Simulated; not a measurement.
# RhSe, PBE: a self-consistent calculation at fixed positions

Program: an electronic-structure code (development build), plane waves with its own PAW datasets. The system is an isolated atom, molecule or cluster in a periodic box.

## Input

Lengths are in Å, energies in eV and positions fractional. Keys for the starting density, mixing and convergence are left out.

```yaml
crystal:
  lattice:
    - [5.897903, 0.0, 0.0]
    - [0.0, 8.870046, 0.0]
    - [0.0, 0.0, 11.324974]
  atoms:
    - { symbol: Rh, position: [0.83211, 0.836017, 0.319138] }
    - { symbol: Se, position: [0.821104, 0.753885, 0.08858] }
kpoints:
  mp_grid: { grid: [1, 1, 1], shift: [0.0, 0.0, 0.0] }
magnetization:
  spin_polarized: false
scf:
  occupations: { method: fermi_dirac }
  lower_state_search: "off"
hamiltonian:
  pseudopotentials: { kind: paw }
  xc: pbe
basis:
  ecutwfc: 420
```

## Result

- Free energy: -11866.0121 eV per cell, -5933.0060 eV per atom (its zero depends on the PAW datasets)
- Energy extrapolated to zero smearing: -11865.7532 eV per cell
- Valence electrons: 33
- k-points at the start of the run: 1
- Spin: not polarised

Electrons near each atom are the smooth valence density's integral over a sphere (radii in Å: Rh 1.40, Se 1.40). The spheres may overlap, only waves up to 11 Å⁻¹ are summed, and the values aren't ionic charges.

| Atom | Electrons |
|---|---|
| Rh 1 | 15.66 |
| Se 2 | 14.59 |

Long-wave Fourier components of the smooth valence density, as its integral over the cell times exp(-iG·r), in electrons:

| h k l | d, Å | Re | Im |
|---|---|---|---|
| 0 0 1 | 11.325 | 6.49 | -23.1 |
| 0 1 0 | 8.870 | 8.52 | 28.9 |
| 0 1 1 | 6.983 | 16.9 | -0.33 |
| 0 1 -1 | 6.983 | -22.7 | 14.4 |
| 1 0 0 | 5.898 | 13.4 | 25.7 |
| 0 0 2 | 5.662 | -3.45 | -1.60 |
| 1 0 1 | 5.231 | 20.1 | -4.14 |
| 1 0 -1 | 5.231 | -15.8 | 15.0 |
| 1 1 0 | 4.911 | -19.0 | 18.3 |
| 1 -1 0 | 4.911 | 26.4 | -5.25 |
| 0 1 2 | 4.773 | -1.50 | 3.16 |
| 0 1 -2 | 4.773 | -7.56 | -7.02 |
| 1 1 1 | 4.506 | 6.71 | 12.5 |
| 1 1 -1 | 4.506 | -21.1 | -12.1 |

This state isn't known to be the ground state.
